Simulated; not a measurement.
# Eu2C2O6, r2SCAN: a self-consistent calculation at fixed positions

Program: an electronic-structure code (development build), plane waves with its own PAW datasets. The cell is a known structure type with other elements put in, then strained and with its atoms displaced. It was generated, and needn't be a real material.

## Input

Lengths are in Å, energies in eV and positions fractional. Keys for the starting density, mixing and convergence are left out.

```yaml
crystal:
  lattice:
    - [5.667911, -0.170206, -0.028749]
    - [-2.981358, 4.708714, -0.053384]
    - [-2.914512, 1.54079, 5.834868]
  atoms:
    - { symbol: Eu, position: [0.97128, 0.940458, 0.999927] }
    - { symbol: Eu, position: [0.491741, 0.560774, 0.448247] }
    - { symbol: C, position: [0.252044, 0.712017, 0.783266] }
    - { symbol: C, position: [0.738361, 0.213716, 0.21918] }
    - { symbol: O, position: [0.535206, 0.743864, 0.751493] }
    - { symbol: O, position: [0.23938, 0.019895, 0.743971] }
    - { symbol: O, position: [0.966074, 0.464399, 0.756414] }
    - { symbol: O, position: [0.389951, 0.234667, 0.199042] }
    - { symbol: O, position: [0.734084, 0.960861, 0.278906] }
    - { symbol: O, position: [0.010351, 0.472413, 0.261667] }
kpoints:
  mp_grid: { grid: [4, 4, 3], shift: [0.0, 0.5, 0.0] }
magnetization:
  spin_polarized: false
scf:
  occupations: { method: fermi_dirac }
hamiltonian:
  pseudopotentials: { kind: paw }
  xc: r2scan
total_charge: 2
basis:
  ecutwfc: 500
```

## Result

- Free energy: -21474.0458 eV per cell, -2147.4046 eV per atom (its zero depends on the PAW datasets)
- Energy extrapolated to zero smearing: -21474.0290 eV per cell
- Valence electrons: 76
- k-points at the start of the run: 24
- Spin: not polarised

Electrons near each atom are the smooth valence density's integral over a sphere (radii in Å: Eu 1.40, C 1.06, O 0.95). The spheres may overlap, only waves up to 11 Å⁻¹ are summed, and the values aren't ionic charges.

| Atom | Electrons |
|---|---|
| Eu 1 | 14.48 |
| Eu 2 | 14.54 |
| C 3 | 3.76 |
| C 4 | 4.39 |
| O 5 | 5.59 |
| O 6 | 5.47 |
| O 7 | 5.65 |
| O 8 | 5.45 |
| O 9 | 5.98 |
| O 10 | 5.74 |

Long-wave Fourier components of the smooth valence density, as its integral over the cell times exp(-iG·r), in electrons:

| h k l | d, Å | Re | Im |
|---|---|---|---|
| 0 0 1 | 5.841 | 2.43 | -3.84 |
| 1 -1 -1 | 4.769 | -2.20 | -4.52 |
| 1 0 0 | 4.508 | 0.52 | -0.04 |
| 0 1 0 | 4.496 | 0.38 | 7.62 |
| 1 -1 0 | 4.330 | 13.5 | 5.72 |
| 1 0 -1 | 4.183 | 12.2 | -2.50 |
| 0 1 1 | 4.034 | 9.00 | 0.39 |
| 1 -1 -2 | 3.276 | 32.8 | -4.82 |
| 0 1 -1 | 3.226 | 27.4 | -3.13 |
| 1 0 1 | 3.164 | 25.6 | 3.57 |
| 0 0 2 | 2.921 | -11.6 | 5.47 |
| 1 -1 1 | 2.871 | 4.14 | -10.8 |
| 1 0 -2 | 2.843 | 2.28 | 4.87 |
| 2 -1 -1 | 2.830 | 12.9 | -0.91 |

This state isn't known to be the ground state.
